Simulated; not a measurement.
# LaO6Ba2Ru, a composed functional: a self-consistent calculation at fixed positions

Program: an electronic-structure code (development build), plane waves with its own PAW datasets. The cell is strained, with displaced atoms. It was generated, and needn't be a real material.

## Input

Lengths are in Å, energies in eV and positions fractional. Keys for the starting density, mixing and convergence are left out.

```yaml
crystal:
  lattice:
    - [3.041099, 3.011986, 4.218004]
    - [2.995764, -2.907564, 4.192347]
    - [6.003508, 0.048261, 0.058021]
  atoms:
    - { symbol: La, position: [0.471251, 0.519004, 0.013961] }
    - { symbol: O, position: [0.186811, 0.78767, 0.294771] }
    - { symbol: O, position: [0.829523, 0.23489, 0.697055] }
    - { symbol: O, position: [0.749661, 0.250095, 0.285247] }
    - { symbol: O, position: [0.208632, 0.745034, 0.789528] }
    - { symbol: Ba, position: [0.735123, 0.762084, 0.283497] }
    - { symbol: Ba, position: [0.233667, 0.30451, 0.730758] }
    - { symbol: Ru, position: [0.031248, 0.978832, 0.484677] }
    - { symbol: O, position: [0.246108, 0.226918, 0.263968] }
    - { symbol: O, position: [0.772658, 0.822469, 0.720239] }
kpoints:
  mp_grid: { grid: [4, 4, 4], shift: [0.5, 0.5, 0.0] }
magnetization:
  spin_polarized: false
scf:
  occupations: { method: fermi_dirac }
  lower_state_search: "off"
hamiltonian:
  pseudopotentials: { kind: paw }
  xc: { exchange: b88, correlation: lda }
basis:
  ecutwfc: 420
```

## Result

- Free energy: -27822.3582 eV per cell, -2782.2358 eV per atom (its zero depends on the PAW datasets)
- Energy extrapolated to zero smearing: -27822.2495 eV per cell
- Valence electrons: 83
- k-points at the start of the run: 32
- Spin: not polarised

Electrons near each atom are the smooth valence density's integral over a sphere (radii in Å: La 1.40, O 0.95, Ba 1.40, Ru 1.40). The spheres may overlap, only waves up to 11 Å⁻¹ are summed, and the values aren't ionic charges.

| Atom | Electrons |
|---|---|
| La 1 | 8.67 |
| O 2 | 6.06 |
| O 3 | 5.71 |
| O 4 | 5.68 |
| O 5 | 5.77 |
| Ba 6 | 7.40 |
| Ba 7 | 7.42 |
| Ru 8 | 17.01 |
| O 9 | 5.79 |
| O 10 | 5.82 |

Long-wave Fourier components of the smooth valence density, as the integral over the cell of the density times exp(-iG·r), in electrons:

| h k l | d, Å | Re | Im |
|---|---|---|---|
| 1 1 1 | 4.906 | -9.34 | 0.05 |
| 1 0 0 | 4.854 | 12.5 | -3.72 |
| 0 0 1 | 4.843 | -12.2 | -1.84 |
| 0 1 0 | 4.804 | 8.58 | 2.01 |
| 1 0 1 | 4.248 | -17.8 | 0.50 |
| 0 1 1 | 4.182 | -18.6 | -1.11 |
| 1 1 0 | 4.176 | 18.2 | 3.21 |
| 2 1 1 | 3.004 | -11.2 | 1.03 |
| 1 1 2 | 3.001 | 11.9 | 1.85 |
| 1 -1 0 | 2.959 | 11.4 | -0.14 |
| 1 2 1 | 2.958 | -12.2 | -1.82 |
| 1 0 -1 | 2.952 | -12.3 | -4.01 |
| 0 1 -1 | 2.952 | -11.7 | 2.31 |
| 2 1 2 | 2.577 | 4.67 | -0.65 |

This state isn't known to be the ground state.
